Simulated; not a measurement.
# Si2As2Ta2, r2SCAN: a self-consistent calculation at fixed positions

Program: an electronic-structure code (development build), plane waves with its own PAW datasets. The cell is strained, with displaced atoms. It was generated, and needn't be a real material.

## Input

Lengths are in Å, energies in eV and positions fractional. Keys for the starting density, mixing and convergence are left out.

```yaml
crystal:
  lattice:
    - [3.513327, -3.6e-05, 0.000139]
    - [-3.6e-05, 3.513613, 5.1e-05]
    - [0.000313, 0.000115, 7.890159]
  atoms:
    - { symbol: Si, position: [0.003929, 0.004363, 0.004179] }
    - { symbol: Si, position: [0.485548, 0.488021, 0.999345] }
    - { symbol: As, position: [0.496685, 0.982628, 0.613881] }
    - { symbol: As, position: [0.985277, 0.501784, 0.38967] }
    - { symbol: Ta, position: [0.508715, 0.002863, 0.252916] }
    - { symbol: Ta, position: [0.998873, 0.500545, 0.735305] }
kpoints:
  mp_grid: { grid: [5, 5, 3], shift: [0.5, 0.5, 0.0] }
magnetization:
  spin_polarized: false
scf:
  occupations: { method: fermi_dirac }
  lower_state_search: "off"
hamiltonian:
  pseudopotentials: { kind: paw }
  xc: r2scan
basis:
  ecutwfc: 500
```

## Result

- Free energy: -30899.0620 eV per cell, -5149.8437 eV per atom (its zero depends on the PAW datasets)
- Energy extrapolated to zero smearing: -30899.0398 eV per cell
- Valence electrons: 64
- k-points at the start of the run: 38
- Spin: not polarised

Electrons near each atom are the smooth valence density's integral over a sphere (radii in Å: Si 1.40, As 1.40, Ta 1.40). The spheres may overlap, only waves up to 11 Å⁻¹ are summed, and the values aren't ionic charges.

| Atom | Electrons |
|---|---|
| Si 1 | 3.78 |
| Si 2 | 3.78 |
| As 3 | 14.37 |
| As 4 | 14.34 |
| Ta 5 | 11.31 |
| Ta 6 | 11.29 |

Long-wave Fourier components of the smooth valence density, as its integral over the cell times exp(-iG·r), in electrons:

| h k l | d, Å | Re | Im |
|---|---|---|---|
| 0 0 1 | 7.890 | -16.0 | 0.11 |
| 0 0 2 | 3.945 | -9.34 | -1.44 |
| 0 1 0 | 3.514 | -0.06 | 1.05 |
| 1 0 0 | 3.513 | -0.03 | 1.09 |
| 0 1 1 | 3.210 | -0.11 | -1.73 |
| 0 1 -1 | 3.210 | 1.58 | -0.46 |
| 1 0 1 | 3.210 | 0.47 | -0.22 |
| 1 0 -1 | 3.209 | -1.76 | -1.28 |
| 0 0 3 | 2.630 | 12.5 | -0.17 |
| 0 1 2 | 2.624 | 0.40 | -16.8 |
| 1 0 2 | 2.624 | -0.55 | 16.5 |
| 0 1 -2 | 2.624 | -1.39 | 17.1 |
| 1 0 -2 | 2.624 | 1.50 | -17.2 |
| 1 -1 0 | 2.484 | -26.5 | 0.01 |

This state isn't known to be the ground state.
